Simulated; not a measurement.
# Bi2H6Al6, a composed functional: a self-consistent calculation at fixed positions

Program: an electronic-structure code (development build), plane waves with its own PAW datasets. The cell is a known structure type with other elements put in, at an estimated volume. It was generated, and needn't be a real material.

## Input

Lengths are in Å, energies in eV and positions fractional. Keys for the starting density, mixing and convergence are left out.

```yaml
crystal:
  lattice:
    - [0.0, 4.970113, 4.970113]
    - [4.970113, 0.0, 4.970113]
    - [4.970113, 4.970113, 0.0]
  atoms:
    - { symbol: Bi, position: [0.25, 0.25, 0.25] }
    - { symbol: Bi, position: [0.75, 0.75, 0.75] }
    - { symbol: H, position: [0.7565, 0.2435, 0.2435] }
    - { symbol: H, position: [0.2435, 0.7565, 0.2435] }
    - { symbol: H, position: [0.2435, 0.7565, 0.7565] }
    - { symbol: H, position: [0.7565, 0.2435, 0.7565] }
    - { symbol: H, position: [0.2435, 0.2435, 0.7565] }
    - { symbol: H, position: [0.7565, 0.7565, 0.2435] }
    - { symbol: Al, position: [0.8726, 0.1274, 0.1274] }
    - { symbol: Al, position: [0.1274, 0.8726, 0.1274] }
    - { symbol: Al, position: [0.1274, 0.8726, 0.8726] }
    - { symbol: Al, position: [0.8726, 0.1274, 0.8726] }
    - { symbol: Al, position: [0.1274, 0.1274, 0.8726] }
    - { symbol: Al, position: [0.8726, 0.8726, 0.1274] }
kpoints:
  mp_grid: { grid: [3, 3, 3], shift: [0.0, 0.0, 0.0] }
magnetization:
  spin_polarized: false
scf:
  occupations: { method: methfessel_paxton, width: 0.03 }
  lower_state_search: "off"
hamiltonian:
  pseudopotentials: { kind: paw }
  xc: { exchange: r2scan, correlation: pbe }
basis:
  ecutwfc: 500
```

## Result

- Free energy: -28086.5521 eV per cell, -2006.1823 eV per atom (its zero depends on the PAW datasets)
- Energy extrapolated to zero smearing: -28086.5513 eV per cell
- Valence electrons: 54
- k-points at the start of the run: 4
- Spin: not polarised

Electrons near each atom are the smooth valence density's integral over a sphere (radii in Å: Bi 1.40, H 0.66, Al 1.40). The spheres may overlap, only waves up to 11 Å⁻¹ are summed, and the values aren't ionic charges.

| Atom | Electrons |
|---|---|
| Bi 1 | 12.55 |
| Bi 2 | 12.55 |
| H 3 | 0.89 |
| H 4 | 0.89 |
| H 5 | 0.89 |
| H 6 | 0.89 |
| H 7 | 0.89 |
| H 8 | 0.89 |
| Al 9 | 4.81 |
| Al 10 | 4.81 |
| Al 11 | 4.81 |
| Al 12 | 4.81 |
| Al 13 | 4.81 |
| Al 14 | 4.81 |

Long-wave Fourier components of the smooth valence density, as its integral over the cell times exp(-iG·r), in electrons:

| h k l | d, Å | Re | Im |
|---|---|---|---|
| 0 0 1 | 5.739 | 8.57 | 0.00 |
| 0 1 0 | 5.739 | 8.57 | 0.00 |
| 1 0 0 | 5.739 | 8.57 | 0.00 |
| 1 1 1 | 5.739 | 8.57 | 0.00 |
| 0 1 1 | 4.970 | -13.8 | 0.00 |
| 1 0 1 | 4.970 | -13.8 | 0.00 |
| 1 1 0 | 4.970 | -13.8 | 0.00 |
| 0 1 -1 | 3.514 | 18.6 | 0.00 |
| 1 0 -1 | 3.514 | 18.6 | 0.00 |
| 1 1 2 | 3.514 | 18.6 | 0.00 |
| 1 2 1 | 3.514 | 18.6 | 0.00 |
| 1 -1 0 | 3.514 | 18.6 | 0.00 |
| 2 1 1 | 3.514 | 18.6 | 0.00 |
| 0 1 2 | 2.997 | 1.03 | 0.00 |

This state isn't known to be the ground state.
